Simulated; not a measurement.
# V4Cl4O4, r2SCAN +U: a self-consistent calculation at fixed positions

Program: an electronic-structure code (development build), plane waves with its own PAW datasets. The cell matches entry 2106692 of the Crystallography Open Database, at 1.041 times its volume per atom.

## Input

Lengths are in Å, energies in eV and positions fractional. Keys for the starting density, mixing and convergence are left out.

```yaml
crystal:
  lattice:
    - [3.83092739, 0.0, 8.01657028]
    - [0.0, 3.34446042, 0.0]
    - [3.83092739, 0.0, -8.01657028]
  atoms:
    - { symbol: V, position: [0.0574, 0.5, 0.9426] }
    - { symbol: V, position: [0.5574, 0.5, 0.4426] }
    - { symbol: V, position: [0.1926, 0.0, 0.3074] }
    - { symbol: V, position: [0.6926, 0.0, 0.8074] }
    - { symbol: Cl, position: [0.16395, 0.0, 0.83605] }
    - { symbol: Cl, position: [0.66395, 0.0, 0.33605] }
    - { symbol: Cl, position: [0.08605, 0.5, 0.41395] }
    - { symbol: Cl, position: [0.58605, 0.5, 0.91395] }
    - { symbol: O, position: [0.4771, 0.0, 0.5229] }
    - { symbol: O, position: [0.9771, 0.0, 0.0229] }
    - { symbol: O, position: [0.2729, 0.5, 0.2271] }
    - { symbol: O, position: [0.7729, 0.5, 0.7271] }
kpoints:
  mp_grid: { grid: [3, 5, 3], shift: [0.0, 0.5, 0.0] }
magnetization:
  spin_polarized: true
scf:
  occupations: { method: fermi_dirac }
hamiltonian:
  pseudopotentials: { kind: paw }
  xc: r2scan
  hubbard:
    projectors: all-electron-ortho-atomic
    sites: [{ species: V, l: d, u: 7.06, j: 0.48 }]
basis:
  ecutwfc: 500
```

## Result

- Free energy: -18280.3001 eV per cell, -1523.3583 eV per atom (its zero depends on the PAW datasets)
- Energy extrapolated to zero smearing: -18280.3001 eV per cell
- Valence electrons: 104
- k-points at the start of the run: 23 (the crystal's symmetry wasn't imposed)
- Spin: collinear
- Total spin moment of the cell: about 0.0 μB

Electrons near each atom are the smooth valence density's integral over a sphere (radii in Å: V 1.40, Cl 1.28, O 0.95). The spheres may overlap, only waves up to 11 Å⁻¹ are summed, and the values aren't ionic charges. The spin moments are the program's own, from other spheres that don't overlap.

| Atom | Electrons | Spin moment, μB |
|---|---|---|
| V 1 | 12.26 | -1.57 |
| V 2 | 12.26 | 1.57 |
| V 3 | 12.26 | -1.57 |
| V 4 | 12.26 | 1.57 |
| Cl 5 | 6.31 | 0.00 |
| Cl 6 | 6.31 | 0.00 |
| Cl 7 | 6.31 | 0.00 |
| Cl 8 | 6.31 | 0.00 |
| O 9 | 5.84 | 0.00 |
| O 10 | 5.84 | 0.00 |
| O 11 | 5.84 | 0.00 |
| O 12 | 5.84 | 0.00 |

Long-wave Fourier components of the smooth valence density, as its integral over the cell times exp(-iG·r), in electrons:

| h k l | d, Å | Re | Im |
|---|---|---|---|
| 1 0 -1 | 8.017 | 45.9 | 0.00 |
| 2 0 -2 | 4.008 | 11.7 | 0.00 |
| 0 0 2 | 3.457 | 0.00 | 32.7 |
| 2 0 0 | 3.457 | 0.00 | -32.7 |
| 1 1 -1 | 3.087 | 0.00 | 13.9 |
| 1 -1 -1 | 3.087 | 0.00 | 13.9 |
| 1 0 -3 | 2.769 | 0.00 | -11.1 |
| 3 0 -1 | 2.769 | 0.00 | -11.1 |
| 3 0 -3 | 2.672 | 5.81 | 0.00 |
| 2 1 -2 | 2.568 | 0.00 | 46.4 |
| 2 -1 -2 | 2.568 | 0.00 | 46.4 |
| 1 1 1 | 2.519 | -2.13 | 0.00 |
| 1 -1 1 | 2.519 | -2.13 | 0.00 |
| 0 1 2 | 2.404 | -10.2 | 0.00 |

This state isn't known to be the ground state.
